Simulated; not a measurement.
# Pt2Cl4, ωPBEh: a self-consistent calculation at fixed positions

Program: an electronic-structure code (development build), plane waves with its own PAW datasets. The cell is a known structure type with other elements put in, at an estimated volume. It was generated, and needn't be a real material.

## Input

Lengths are in Å, energies in eV and positions fractional. Keys for the starting density, mixing and convergence are left out.

```yaml
crystal:
  lattice:
    - [6.126338, 0.0, 0.0]
    - [0.0, 6.403548, 0.0]
    - [0.0, 0.0, 4.038024]
  atoms:
    - { symbol: Pt, position: [0.0, 0.0, 0.0] }
    - { symbol: Pt, position: [0.5, 0.5, 0.5] }
    - { symbol: Cl, position: [0.2636, 0.3417, 0.0] }
    - { symbol: Cl, position: [0.7364, 0.6583, 0.0] }
    - { symbol: Cl, position: [0.7636, 0.1583, 0.5] }
    - { symbol: Cl, position: [0.2364, 0.8417, 0.5] }
kpoints:
  mp_grid: { grid: [2, 2, 3], shift: [0, 0, 0] }
magnetization:
  spin_polarized: false
scf:
  occupations: { method: methfessel_paxton, width: 0.0106 }
hamiltonian:
  pseudopotentials: { kind: paw }
  xc: wpbeh
basis:
  ecutwfc: 420
```

## Result

The hybrid ran on the mesh above. Its free energy and density were then corrected to a 3×3×5 mesh, by adding the change that a PBE run showed between the two meshes.

- Free energy: -29350.3003 eV per cell, -4891.7167 eV per atom (its zero depends on the PAW datasets)
- Valence electrons: 64
- k-points at the start of the run: 8
- Spin: not polarised

Electrons near each atom are the smooth valence density's integral over a sphere (radii in Å: Pt 1.40, Cl 1.28). The spheres may overlap, only waves up to 11 Å⁻¹ are summed, and the values aren't ionic charges.

| Atom | Electrons |
|---|---|
| Pt 1 | 16.48 |
| Pt 2 | 16.48 |
| Cl 3 | 6.08 |
| Cl 4 | 6.08 |
| Cl 5 | 6.08 |
| Cl 6 | 6.08 |

Long-wave Fourier components of the smooth valence density, as its integral over the cell times exp(-iG·r), in electrons:

| h k l | d, Å | Re | Im |
|---|---|---|---|
| 1 1 0 | 4.427 | 28.7 | 0.00 |
| 1 -1 0 | 4.427 | 28.7 | 0.00 |
| 0 1 1 | 3.416 | 15.1 | 0.00 |
| 0 1 -1 | 3.416 | 15.1 | 0.00 |
| 1 0 1 | 3.372 | 22.4 | 0.00 |
| 1 0 -1 | 3.372 | 22.4 | 0.00 |
| 0 2 0 | 3.202 | 16.8 | 0.00 |
| 2 0 0 | 3.063 | 8.14 | 0.00 |
| 1 1 1 | 2.983 | -11.4 | 0.00 |
| 1 1 -1 | 2.983 | -11.4 | 0.00 |
| 1 -1 1 | 2.983 | 11.4 | 0.00 |
| 1 -1 -1 | 2.983 | 11.4 | 0.00 |
| 1 2 0 | 2.838 | 11.4 | 0.00 |
| 1 -2 0 | 2.838 | -11.4 | 0.00 |

This state isn't known to be the ground state.
